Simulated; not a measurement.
# Ir3Be, r2SCAN: a self-consistent calculation at fixed positions

Program: an electronic-structure code (development build), plane waves with its own PAW datasets. The cell is a known structure type with other elements put in, then strained and with its atoms displaced. It was generated, and needn't be a real material.

## Input

Lengths are in Å, energies in eV and positions fractional. Keys for the starting density, mixing and convergence are left out.

```yaml
crystal:
  lattice:
    - [3.57019, 0.021051, 0.044686]
    - [0.021051, 3.699592, 0.033753]
    - [0.044686, 0.033753, 3.76216]
  atoms:
    - { symbol: Ir, position: [0.000107, 0.498148, 0.50335] }
    - { symbol: Ir, position: [0.503289, 0.998802, 0.495164] }
    - { symbol: Ir, position: [0.500085, 0.509627, 0.003161] }
    - { symbol: Be, position: [0.997683, 0.991437, 0.004806] }
kpoints:
  mp_grid: { grid: [5, 5, 5], shift: [0.0, 0.5, 0.0] }
magnetization:
  spin_polarized: false
scf:
  occupations: { method: gaussian, width: 0.1573 }
  lower_state_search: "off"
hamiltonian:
  pseudopotentials: { kind: paw }
  xc: r2scan
basis:
  ecutwfc: 500
```

## Result

- Free energy: -35939.1585 eV per cell, -8984.7896 eV per atom (its zero depends on the PAW datasets)
- Energy extrapolated to zero smearing: -35939.1423 eV per cell
- Valence electrons: 53
- k-points at the start of the run: 63
- Spin: not polarised

Electrons near each atom are the smooth valence density's integral over a sphere (radii in Å: Ir 1.40, Be 1.31). The spheres may overlap, only waves up to 11 Å⁻¹ are summed, and the values aren't ionic charges.

| Atom | Electrons |
|---|---|
| Ir 1 | 16.51 |
| Ir 2 | 16.47 |
| Ir 3 | 16.45 |
| Be 4 | 2.16 |

Long-wave Fourier components of the smooth valence density, as its integral over the cell times exp(-iG·r), in electrons:

| h k l | d, Å | Re | Im |
|---|---|---|---|
| 0 0 1 | 3.761 | -11.0 | -0.38 |
| 0 1 0 | 3.699 | -10.9 | 0.72 |
| 1 0 0 | 3.569 | -10.7 | 0.25 |
| 0 1 1 | 2.661 | -8.38 | 0.30 |
| 1 0 1 | 2.621 | -8.27 | 0.44 |
| 0 1 -1 | 2.614 | -8.24 | 0.87 |
| 1 1 0 | 2.583 | -8.14 | -0.47 |
| 1 0 -1 | 2.558 | -8.06 | -0.74 |
| 1 -1 0 | 2.554 | -8.03 | 0.83 |
| 1 1 1 | 2.160 | 19.5 | -0.47 |
| 1 -1 1 | 2.118 | 18.9 | 0.05 |
| 1 -1 -1 | 2.108 | 18.7 | 0.18 |
| 1 1 -1 | 2.100 | 18.6 | -0.32 |
| 0 0 2 | 1.880 | 15.1 | -0.11 |

This state isn't known to be the ground state.
